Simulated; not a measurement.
# Mn2Ca2Ge2, r2SCAN: a self-consistent calculation at fixed positions

Program: an electronic-structure code (development build), plane waves with its own PAW datasets. The cell is strained, with displaced atoms. It was generated, and needn't be a real material.

## Input

Lengths are in Å, energies in eV and positions fractional. Keys for the starting density, mixing and convergence are left out.

```yaml
crystal:
  lattice:
    - [4.323853, -0.020209, 0.009128]
    - [-0.020209, 4.306479, 0.013195]
    - [0.015689, 0.022679, 7.469171]
  atoms:
    - { symbol: Mn, position: [0.994398, 0.059846, 0.024613] }
    - { symbol: Mn, position: [0.49903, 0.526528, 0.001968] }
    - { symbol: Ca, position: [0.489756, 0.989431, 0.683267] }
    - { symbol: Ca, position: [0.01365, 0.478962, 0.32494] }
    - { symbol: Ge, position: [0.447326, 0.002863, 0.21664] }
    - { symbol: Ge, position: [0.974716, 0.492332, 0.766455] }
kpoints:
  mp_grid: { grid: [4, 4, 3], shift: [0.0, 0.0, 0.5] }
magnetization:
  spin_polarized: false
scf:
  occupations: { method: gaussian, width: 0.0288 }
  lower_state_search: "off"
hamiltonian:
  pseudopotentials: { kind: paw }
  xc: r2scan
basis:
  ecutwfc: 500
```

## Result

- Free energy: -20055.3268 eV per cell, -3342.5545 eV per atom (its zero depends on the PAW datasets)
- Energy extrapolated to zero smearing: -20055.3243 eV per cell
- Valence electrons: 78
- k-points at the start of the run: 26
- Spin: not polarised

Electrons near each atom are the smooth valence density's integral over a sphere (radii in Å: Mn 1.40, Ca 1.40, Ge 1.40). The spheres may overlap, only waves up to 11 Å⁻¹ are summed, and the values aren't ionic charges.

| Atom | Electrons |
|---|---|
| Mn 1 | 14.23 |
| Mn 2 | 14.15 |
| Ca 3 | 8.39 |
| Ca 4 | 8.43 |
| Ge 5 | 13.01 |
| Ge 6 | 12.88 |

Long-wave Fourier components of the smooth valence density, as the integral over the cell of the density times exp(-iG·r), in electrons:

| h k l | d, Å | Re | Im |
|---|---|---|---|
| 0 0 1 | 7.469 | 24.5 | -1.93 |
| 1 0 0 | 4.324 | 0.49 | -2.66 |
| 0 1 0 | 4.306 | -0.65 | -3.75 |
| 1 0 1 | 3.749 | -6.73 | 7.47 |
| 0 1 1 | 3.741 | -0.89 | -13.4 |
| 1 0 -1 | 3.735 | 3.77 | -7.05 |
| 0 0 2 | 3.735 | -6.19 | -5.62 |
| 0 1 -1 | 3.721 | 2.15 | 9.02 |
| 1 -1 0 | 3.066 | -10.3 | 2.80 |
| 1 1 0 | 3.037 | -9.94 | -11.2 |
| 1 -1 -1 | 2.837 | 21.2 | 6.82 |
| 1 -1 1 | 2.835 | 20.2 | 2.01 |
| 1 0 2 | 2.832 | -2.33 | 12.9 |
| 0 1 2 | 2.830 | -1.09 | -17.5 |

This state isn't known to be the ground state. Spin polarisation was switched off, and a magnetic state may lie much lower.
